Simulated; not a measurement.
# Ba4Lu4As6, r2SCAN: a self-consistent calculation at fixed positions

Program: an electronic-structure code (development build), plane waves with its own PAW datasets. The cell is a known structure type with other elements put in, at an estimated volume. It was generated, and needn't be a real material.

## Input

Lengths are in Å, energies in eV and positions fractional. Keys for the starting density, mixing and convergence are left out.

```yaml
crystal:
  lattice:
    - [0.0, 4.514802, 0.0]
    - [8.53262, -2.257401, 0.0]
    - [-0.992637, 2.257401, -10.138179]
  atoms:
    - { symbol: Ba, position: [0.26893, 0.86953, 0.33167] }
    - { symbol: Ba, position: [0.73107, 0.13047, 0.66833] }
    - { symbol: Ba, position: [0.39225, 0.73694, 0.95244] }
    - { symbol: Ba, position: [0.60775, 0.26306, 0.04756] }
    - { symbol: Lu, position: [0.04089, 0.76657, 0.68479] }
    - { symbol: Lu, position: [0.95911, 0.23343, 0.31521] }
    - { symbol: Lu, position: [0.41066, 0.47289, 0.65157] }
    - { symbol: Lu, position: [0.58934, 0.52711, 0.34843] }
    - { symbol: As, position: [0.0722, 0.02698, 0.88258] }
    - { symbol: As, position: [0.9278, 0.97302, 0.11742] }
    - { symbol: As, position: [0.15243, 0.50454, 0.19968] }
    - { symbol: As, position: [0.84757, 0.49546, 0.80032] }
    - { symbol: As, position: [0.38406, 0.22939, 0.46127] }
    - { symbol: As, position: [0.61594, 0.77061, 0.53873] }
kpoints:
  mp_grid: { grid: [4, 2, 2], shift: [0.0, 0.0, 0.0] }
magnetization:
  spin_polarized: false
scf:
  occupations: { method: fermi_dirac }
  lower_state_search: "off"
hamiltonian:
  pseudopotentials: { kind: paw }
  xc: r2scan
basis:
  ecutwfc: 500
```

## Result

- Free energy: -112036.3339 eV per cell, -8002.5953 eV per atom (its zero depends on the PAW datasets)
- Energy extrapolated to zero smearing: -112036.2045 eV per cell
- Valence electrons: 230
- k-points at the start of the run: 12
- Spin: not polarised

Electrons near each atom are the smooth valence density's integral over a sphere (radii in Å: Ba 1.40, Lu 1.40, As 1.40). The spheres may overlap, only waves up to 11 Å⁻¹ are summed, and the values aren't ionic charges.

| Atom | Electrons |
|---|---|
| Ba 1 | 7.45 |
| Ba 2 | 7.45 |
| Ba 3 | 7.40 |
| Ba 4 | 7.40 |
| Lu 5 | 23.00 |
| Lu 6 | 23.00 |
| Lu 7 | 23.00 |
| Lu 8 | 23.00 |
| As 9 | 14.17 |
| As 10 | 14.17 |
| As 11 | 14.36 |
| As 12 | 14.36 |
| As 13 | 14.41 |
| As 14 | 14.41 |

Long-wave Fourier components of the smooth valence density, as its integral over the cell times exp(-iG·r), in electrons:

| h k l | d, Å | Re | Im |
|---|---|---|---|
| 0 0 1 | 10.138 | -36.3 | 0.00 |
| 0 1 0 | 8.492 | -28.0 | 0.00 |
| 0 1 -1 | 6.847 | 58.6 | 0.00 |
| 0 1 1 | 6.218 | -6.70 | 0.00 |
| 0 0 2 | 5.069 | -34.8 | 0.00 |
| 0 1 -2 | 4.552 | 5.13 | 0.00 |
| 1 0 0 | 4.288 | 12.6 | 0.00 |
| 1 -1 1 | 4.288 | 12.6 | 0.00 |
| 0 2 0 | 4.246 | 10.7 | 0.00 |
| 1 0 1 | 4.244 | 38.4 | 0.00 |
| 1 -1 0 | 4.244 | 38.4 | 0.00 |
| 0 1 2 | 4.177 | 55.6 | 0.00 |
| 0 2 -1 | 4.060 | 36.6 | 0.00 |
| 0 2 1 | 3.787 | 24.0 | 0.00 |

This state isn't known to be the ground state.
